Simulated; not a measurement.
# InAu2Nd, PBE0: a self-consistent calculation at fixed positions

Program: an electronic-structure code (development build), plane waves with its own PAW datasets. The cell is a known structure type with other elements put in, at an estimated volume. It was generated, and needn't be a real material.

## Input

Lengths are in Å, energies in eV and positions fractional. Keys for the starting density, mixing and convergence are left out.

```yaml
crystal:
  lattice:
    - [0.0, 3.449244, 3.449244]
    - [3.449244, 0.0, 3.449244]
    - [3.449244, 3.449244, 0.0]
  atoms:
    - { symbol: In, position: [0.5, 0.5, 0.5] }
    - { symbol: Au, position: [0.25, 0.25, 0.25] }
    - { symbol: Au, position: [0.75, 0.75, 0.75] }
    - { symbol: Nd, position: [0.0, 0.0, 0.0], spin: 2.1 }
  symmetry: { detect: false, time_reversal: true }
kpoints:
  mp_grid: { grid: [3, 3, 3], shift: [0, 0, 0] }
magnetization:
  spin_polarized: true
scf:
  occupations: { method: fermi_dirac }
hamiltonian:
  pseudopotentials: { kind: paw }
  xc: pbe0
basis:
  ecutwfc: 420
```

## Result

The hybrid ran on the mesh above. Its free energy and density were then corrected to a 5×5×5 mesh, by adding the change that a PBE run showed between the two meshes.

- Free energy: -39234.9922 eV per cell, -9808.7480 eV per atom (its zero depends on the PAW datasets)
- Valence electrons: 65
- k-points at the start of the run: 14
- Spin: collinear
- Total spin moment of the cell: about 2.9 μB

Electrons near each atom are the smooth valence density's integral over a sphere (radii in Å: In 1.40, Au 1.40, Nd 1.40). The spheres may overlap, only waves up to 11 Å⁻¹ are summed, and the values aren't ionic charges. The spin moments are the program's own, from other spheres that don't overlap.

| Atom | Electrons | Spin moment, μB |
|---|---|---|
| In 1 | 11.49 | 0.04 |
| Au 2 | 17.96 | 0.04 |
| Au 3 | 17.96 | 0.04 |
| Nd 4 | 11.56 | 3.06 |

Long-wave Fourier components of the smooth valence density, as its integral over the cell times exp(-iG·r), in electrons:

| h k l | d, Å | Re | Im |
|---|---|---|---|
| 0 0 1 | 3.983 | -0.58 | 0.00 |
| 0 1 0 | 3.983 | -0.60 | 0.00 |
| 1 0 0 | 3.983 | -0.59 | 0.00 |
| 1 1 1 | 3.983 | -0.59 | 0.00 |
| 0 1 1 | 3.449 | -10.2 | 0.00 |
| 1 0 1 | 3.449 | -10.2 | 0.00 |
| 1 1 0 | 3.449 | -10.2 | 0.00 |
| 0 1 -1 | 2.439 | 29.6 | 0.00 |
| 1 0 -1 | 2.439 | 29.6 | 0.00 |
| 1 1 2 | 2.439 | 29.6 | 0.00 |
| 1 2 1 | 2.439 | 29.7 | 0.00 |
| 1 -1 0 | 2.439 | 29.7 | 0.00 |
| 2 1 1 | 2.439 | 29.6 | 0.00 |
| 0 1 2 | 2.080 | -1.58 | 0.00 |

This state isn't known to be the ground state. A hybrid can settle in a wrong state on a partly filled d or f shell, so these values are doubtful.
